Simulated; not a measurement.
# In2Nb6, a composed functional: a self-consistent calculation at fixed positions

Program: an electronic-structure code (development build), plane waves with its own PAW datasets. The cell is a known structure type with other elements put in, at an estimated volume. It was generated, and needn't be a real material.

## Input

Lengths are in Å, energies in eV and positions fractional. Keys for the starting density, mixing and convergence are left out.

```yaml
crystal:
  lattice:
    - [5.00732471, 0.0, 0.0]
    - [-2.50366235, 4.33647399, 0.0]
    - [0.0, 0.0, 8.87403146]
  atoms:
    - { symbol: In, position: [0.3333, 0.6667, 0.25] }
    - { symbol: In, position: [0.6666, 0.3333, 0.75] }
    - { symbol: Nb, position: [0.0, 0.0, 0.25] }
    - { symbol: Nb, position: [0.0, 0.0, 0.75] }
    - { symbol: Nb, position: [0.3333, 0.6667, 0.583] }
    - { symbol: Nb, position: [0.6666, 0.3333, 0.083] }
    - { symbol: Nb, position: [0.3333, 0.6667, 0.917] }
    - { symbol: Nb, position: [0.6667, 0.3334, 0.417] }
kpoints:
  mp_grid: { grid: [4, 4, 2], shift: [0.0, 0.0, 0.5] }
magnetization:
  spin_polarized: false
scf:
  occupations: { method: fermi_dirac }
  lower_state_search: "off"
hamiltonian:
  pseudopotentials: { kind: paw }
  xc: { exchange: b88, correlation: pbe }
basis:
  ecutwfc: 420
```

## Result

- Free energy: -38632.2292 eV per cell, -4829.0286 eV per atom (its zero depends on the PAW datasets)
- Energy extrapolated to zero smearing: -38632.1016 eV per cell
- Valence electrons: 104
- k-points at the start of the run: 16
- Spin: not polarised

Electrons near each atom are the smooth valence density's integral over a sphere (radii in Å: In 1.40, Nb 1.40). The spheres may overlap, only waves up to 11 Å⁻¹ are summed, and the values aren't ionic charges.

| Atom | Electrons |
|---|---|
| In 1 | 11.66 |
| In 2 | 11.66 |
| Nb 3 | 11.01 |
| Nb 4 | 11.01 |
| Nb 5 | 11.03 |
| Nb 6 | 11.03 |
| Nb 7 | 11.03 |
| Nb 8 | 11.03 |

Long-wave Fourier components of the smooth valence density, as the integral over the cell of the density times exp(-iG·r), in electrons:

| h k l | d, Å | Re | Im |
|---|---|---|---|
| 0 0 2 | 4.437 | -19.7 | 0.00 |
| 0 1 0 | 4.337 | -9.75 | 0.00 |
| 1 0 0 | 4.337 | -9.75 | -0.01 |
| 1 -1 0 | 4.337 | -9.76 | -0.01 |
| 0 1 1 | 3.896 | 1.05 | 0.00 |
| 0 1 -1 | 3.896 | -1.04 | 0.00 |
| 1 0 1 | 3.896 | -1.05 | -0.01 |
| 1 0 -1 | 3.896 | 1.04 | 0.00 |
| 1 -1 1 | 3.896 | 1.05 | 0.00 |
| 1 -1 -1 | 3.896 | -1.05 | 0.00 |
| 0 1 2 | 3.101 | -13.0 | 0.00 |
| 0 1 -2 | 3.101 | -13.0 | 0.00 |
| 1 0 2 | 3.101 | -13.0 | 0.00 |
| 1 0 -2 | 3.101 | -13.0 | 0.00 |

This state isn't known to be the ground state.
